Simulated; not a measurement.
# P8Li6, a composed functional: a self-consistent calculation at fixed positions

Program: an electronic-structure code (development build), plane waves with its own PAW datasets. The cell is a known structure type with other elements put in, at an estimated volume. It was generated, and needn't be a real material.

## Input

Lengths are in Å, energies in eV and positions fractional. Keys for the starting density, mixing and convergence are left out.

```yaml
crystal:
  lattice:
    - [-3.740634, 3.740634, 3.740634]
    - [3.740634, -3.740634, 3.740634]
    - [3.740634, 3.740634, -3.740634]
  atoms:
    - { symbol: P, position: [0.166, 0.166, 0.166] }
    - { symbol: P, position: [0.834, 0.5, 0.0] }
    - { symbol: P, position: [0.5, 0.0, 0.334] }
    - { symbol: P, position: [0.0, 0.834, 0.5] }
    - { symbol: P, position: [0.334, 0.5, 0.0] }
    - { symbol: P, position: [0.666, 0.666, 0.666] }
    - { symbol: P, position: [0.0, 0.334, 0.5] }
    - { symbol: P, position: [0.5, 0.0, 0.834] }
    - { symbol: Li, position: [0.25, 0.625, 0.375] }
    - { symbol: Li, position: [0.375, 0.25, 0.625] }
    - { symbol: Li, position: [0.75, 0.875, 0.125] }
    - { symbol: Li, position: [0.125, 0.75, 0.875] }
    - { symbol: Li, position: [0.625, 0.375, 0.25] }
    - { symbol: Li, position: [0.875, 0.125, 0.75] }
kpoints:
  mp_grid: { grid: [4, 4, 4], shift: [0.0, 0.0, 0.0] }
magnetization:
  spin_polarized: false
scf:
  occupations: { method: fermi_dirac, width: 0.1362 }
  lower_state_search: "off"
hamiltonian:
  pseudopotentials: { kind: paw }
  xc: { exchange: slater, correlation: pbe }
basis:
  ecutwfc: 420
```

## Result

- Free energy: -6879.5205 eV per cell, -491.3943 eV per atom (its zero depends on the PAW datasets)
- Energy extrapolated to zero smearing: -6879.3284 eV per cell
- Valence electrons: 58
- k-points at the start of the run: 8
- Spin: not polarised

Electrons near each atom are the smooth valence density's integral over a sphere (radii in Å: P 1.39, Li 1.40). The spheres may overlap, only waves up to 11 Å⁻¹ are summed, and the values aren't ionic charges.

| Atom | Electrons |
|---|---|
| P 1 | 4.13 |
| P 2 | 4.13 |
| P 3 | 4.13 |
| P 4 | 4.13 |
| P 5 | 4.13 |
| P 6 | 4.13 |
| P 7 | 4.13 |
| P 8 | 4.13 |
| Li 9 | 3.10 |
| Li 10 | 3.10 |
| Li 11 | 3.10 |
| Li 12 | 3.10 |
| Li 13 | 3.10 |
| Li 14 | 3.10 |

Long-wave Fourier components of the smooth valence density, as its integral over the cell times exp(-iG·r), in electrons:

| h k l | d, Å | Re | Im |
|---|---|---|---|
| 0 1 1 | 3.054 | -1.43 | 2.31 |
| 0 1 -2 | 3.054 | -1.43 | 2.31 |
| 0 2 -1 | 3.054 | 1.43 | 2.31 |
| 1 0 1 | 3.054 | -1.43 | 2.31 |
| 1 0 -2 | 3.054 | 1.43 | -2.31 |
| 1 1 0 | 3.054 | -1.43 | 2.31 |
| 1 1 -2 | 3.054 | 1.43 | -2.31 |
| 1 -2 0 | 3.054 | -1.43 | 2.31 |
| 1 -2 1 | 3.054 | 1.43 | -2.31 |
| 2 0 -1 | 3.054 | -1.43 | -2.31 |
| 2 -1 0 | 3.054 | 1.43 | 2.31 |
| 2 -1 -1 | 3.054 | 1.43 | 2.31 |
| 0 0 2 | 2.645 | -0.96 | 0.00 |
| 0 2 0 | 2.645 | -0.96 | 0.00 |

This state isn't known to be the ground state.
